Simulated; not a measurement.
# Si4I4In2, r2SCAN: a self-consistent calculation at fixed positions

Program: an electronic-structure code (development build), plane waves with its own PAW datasets. The cell is a known structure type with other elements put in, at an estimated volume. It was generated, and needn't be a real material.

## Input

Lengths are in Å, energies in eV and positions fractional. Keys for the starting density, mixing and convergence are left out.

```yaml
crystal:
  lattice:
    - [7.936467, 0.0, 0.0]
    - [0.0, 7.936467, 0.0]
    - [0.0, 0.0, 4.579032]
  atoms:
    - { symbol: Si, position: [0.38086, 0.88086, 0.0] }
    - { symbol: Si, position: [0.11914, 0.38086, 0.0] }
    - { symbol: Si, position: [0.61914, 0.11914, 0.0] }
    - { symbol: Si, position: [0.88086, 0.61914, 0.0] }
    - { symbol: I, position: [0.17894, 0.67894, 0.5] }
    - { symbol: I, position: [0.32106, 0.17894, 0.5] }
    - { symbol: I, position: [0.82106, 0.32106, 0.5] }
    - { symbol: I, position: [0.67894, 0.82106, 0.5] }
    - { symbol: In, position: [0.0, 0.0, 0.0] }
    - { symbol: In, position: [0.5, 0.5, 0.0] }
kpoints:
  mp_grid: { grid: [3, 3, 4], shift: [0.5, 0.5, 0.0] }
magnetization:
  spin_polarized: false
scf:
  occupations: { method: fermi_dirac }
  lower_state_search: "off"
hamiltonian:
  pseudopotentials: { kind: paw }
  xc: r2scan
basis:
  ecutwfc: 500
```

## Result

- Free energy: -43886.9497 eV per cell, -4388.6950 eV per atom (its zero depends on the PAW datasets)
- Energy extrapolated to zero smearing: -43886.8801 eV per cell
- Valence electrons: 110
- k-points at the start of the run: 9
- Spin: not polarised

Electrons near each atom are the smooth valence density's integral over a sphere (radii in Å: Si 1.40, I 1.40, In 1.40). The spheres may overlap, only waves up to 11 Å⁻¹ are summed, and the values aren't ionic charges.

| Atom | Electrons |
|---|---|
| Si 1 | 2.75 |
| Si 2 | 2.75 |
| Si 3 | 2.75 |
| Si 4 | 2.75 |
| I 5 | 15.04 |
| I 6 | 15.04 |
| I 7 | 15.04 |
| I 8 | 15.04 |
| In 9 | 11.25 |
| In 10 | 11.25 |

Long-wave Fourier components of the smooth valence density, as its integral over the cell times exp(-iG·r), in electrons:

| h k l | d, Å | Re | Im |
|---|---|---|---|
| 1 1 0 | 5.612 | 5.03 | 0.00 |
| 1 -1 0 | 5.612 | 5.03 | 0.00 |
| 0 0 1 | 4.579 | -24.1 | 0.00 |
| 0 2 0 | 3.968 | -12.1 | 0.00 |
| 2 0 0 | 3.968 | -12.1 | 0.00 |
| 1 2 0 | 3.549 | -28.4 | 0.00 |
| 1 -2 0 | 3.549 | 28.4 | 0.00 |
| 2 1 0 | 3.549 | 28.4 | 0.00 |
| 2 -1 0 | 3.549 | -28.4 | 0.00 |
| 1 1 1 | 3.548 | 22.6 | 0.00 |
| 1 1 -1 | 3.548 | 22.6 | 0.00 |
| 1 -1 1 | 3.548 | 22.6 | 0.00 |
| 1 -1 -1 | 3.548 | 22.6 | 0.00 |
| 0 2 1 | 2.999 | 40.8 | 0.00 |

This state isn't known to be the ground state.
